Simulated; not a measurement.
# Cs10Sb10O20, r2SCAN: a self-consistent calculation at fixed positions

Program: an electronic-structure code (development build), plane waves with its own PAW datasets. The cell is a slab in vacuum. It was generated, and needn't be a real material.

## Input

Lengths are in Å, energies in eV and positions fractional. Keys for the starting density, mixing and convergence are left out.

```yaml
crystal:
  lattice:
    - [5.690992, 0.0, 0.0]
    - [2.236667, -6.098165, 0.0]
    - [0.0, 0.0, 37.753652]
  atoms:
    - { symbol: Cs, position: [0.32883, 0.306561, 0.021893] }
    - { symbol: Cs, position: [0.840211, 0.981024, 0.170551] }
    - { symbol: Cs, position: [0.395379, 0.630743, 0.322292] }
    - { symbol: Cs, position: [0.914704, 0.282284, 0.471176] }
    - { symbol: Cs, position: [0.45513, 0.955734, 0.622558] }
    - { symbol: Cs, position: [0.214656, 0.355665, 0.124764] }
    - { symbol: Cs, position: [0.722428, 0.030428, 0.275616] }
    - { symbol: Cs, position: [0.287959, 0.680083, 0.426523] }
    - { symbol: Cs, position: [0.783868, 0.352322, 0.575517] }
    - { symbol: Cs, position: [0.362222, 0.997477, 0.72909] }
    - { symbol: Sb, position: [0.569045, 0.745215, 0.087178] }
    - { symbol: Sb, position: [0.110987, 0.394768, 0.237284] }
    - { symbol: Sb, position: [0.602304, 0.093369, 0.388648] }
    - { symbol: Sb, position: [0.166017, 0.718616, 0.5373] }
    - { symbol: Sb, position: [0.686571, 0.395863, 0.686147] }
    - { symbol: Sb, position: [0.005066, 0.941273, 0.065641] }
    - { symbol: Sb, position: [0.515071, 0.594977, 0.214745] }
    - { symbol: Sb, position: [0.026238, 0.286203, 0.364876] }
    - { symbol: Sb, position: [0.567391, 0.944491, 0.511598] }
    - { symbol: Sb, position: [0.113033, 0.596915, 0.666516] }
    - { symbol: O, position: [0.348924, 0.767535, 0.044123] }
    - { symbol: O, position: [0.913056, 0.461418, 0.19232] }
    - { symbol: O, position: [0.429594, 0.108599, 0.341666] }
    - { symbol: O, position: [0.94786, 0.775518, 0.493766] }
    - { symbol: O, position: [0.519808, 0.444111, 0.641612] }
    - { symbol: O, position: [0.617754, 0.993088, 0.096483] }
    - { symbol: O, position: [0.166329, 0.67649, 0.245872] }
    - { symbol: O, position: [0.716182, 0.348339, 0.392408] }
    - { symbol: O, position: [0.271909, 0.994123, 0.543549] }
    - { symbol: O, position: [0.766085, 0.661828, 0.693535] }
    - { symbol: O, position: [0.171855, 0.886132, 0.109864] }
    - { symbol: O, position: [0.726337, 0.550266, 0.258399] }
    - { symbol: O, position: [0.241418, 0.218331, 0.404531] }
    - { symbol: O, position: [0.785401, 0.890585, 0.555542] }
    - { symbol: O, position: [0.319763, 0.548273, 0.706039] }
    - { symbol: O, position: [0.916905, 0.665662, 0.058929] }
    - { symbol: O, position: [0.434975, 0.357528, 0.207863] }
    - { symbol: O, position: [0.96482, 0.004993, 0.356665] }
    - { symbol: O, position: [0.508658, 0.652404, 0.508536] }
    - { symbol: O, position: [0.991792, 0.374513, 0.656618] }
kpoints:
  mp_grid: { grid: [4, 3, 1], shift: [0.0, 0.5, 0.0] }
magnetization:
  spin_polarized: false
scf:
  occupations: { method: fermi_dirac }
  lower_state_search: "off"
hamiltonian:
  pseudopotentials: { kind: paw }
  xc: r2scan
basis:
  ecutwfc: 500
```

## Result

- Free energy: -133230.6714 eV per cell, -3330.7668 eV per atom (its zero depends on the PAW datasets)
- Energy extrapolated to zero smearing: -133230.6713 eV per cell
- Valence electrons: 360
- k-points at the start of the run: 7
- Spin: not polarised

Electrons near each atom are the smooth valence density's integral over a sphere (radii in Å: Cs 1.40, Sb 1.40, O 0.95). The spheres may overlap, only waves up to 11 Å⁻¹ are summed, and the values aren't ionic charges.

| Atom | Electrons |
|---|---|
| Cs 1 | 6.67 |
| Cs 2 | 6.69 |
| Cs 3 | 6.69 |
| Cs 4 | 6.69 |
| Cs 5 | 6.68 |
| Cs 6 | 6.70 |
| Cs 7 | 6.69 |
| Cs 8 | 6.69 |
| Cs 9 | 6.69 |
| Cs 10 | 6.68 |
| Sb 11 | 13.75 |
| Sb 12 | 13.37 |
| Sb 13 | 13.40 |
| Sb 14 | 13.22 |
| Sb 15 | 13.67 |
| Sb 16 | 13.47 |
| Sb 17 | 13.71 |
| Sb 18 | 13.62 |
| Sb 19 | 13.38 |
| Sb 20 | 13.77 |
| O 21 | 5.72 |
| O 22 | 5.67 |
| O 23 | 5.65 |
| O 24 | 5.69 |
| O 25 | 5.73 |
| O 26 | 5.85 |
| O 27 | 5.70 |
| O 28 | 5.81 |
| O 29 | 5.73 |
| O 30 | 5.76 |
| O 31 | 5.74 |
| O 32 | 5.69 |
| O 33 | 5.83 |
| O 34 | 5.69 |
| O 35 | 5.80 |
| O 36 | 5.69 |
| O 37 | 5.90 |
| O 38 | 5.67 |
| O 39 | 5.69 |
| O 40 | 5.86 |

Long-wave Fourier components of the smooth valence density, as the integral over the cell of the density times exp(-iG·r), in electrons:

| h k l | d, Å | Re | Im |
|---|---|---|---|
| 0 0 1 | 37.754 | -77.7 | -78.0 |
| 0 0 2 | 18.877 | -0.78 | -80.8 |
| 0 0 3 | 12.585 | 28.4 | -31.1 |
| 0 0 4 | 9.438 | -0.66 | 0.15 |
| 0 0 5 | 7.551 | -31.8 | -27.4 |
| 0 0 6 | 6.292 | -3.51 | -97.6 |
| 0 1 0 | 6.098 | -17.0 | 19.4 |
| 0 1 1 | 6.020 | -9.92 | 5.43 |
| 0 1 -1 | 6.020 | 12.7 | 24.4 |
| 0 1 2 | 5.803 | 108 | 53.8 |
| 0 1 -2 | 5.803 | 9.80 | 5.60 |
| 0 1 3 | 5.488 | -24.4 | -67.6 |
| 0 1 -3 | 5.488 | -15.0 | 3.95 |
| 0 0 7 | 5.393 | -68.4 | 78.9 |

This state isn't known to be the ground state.
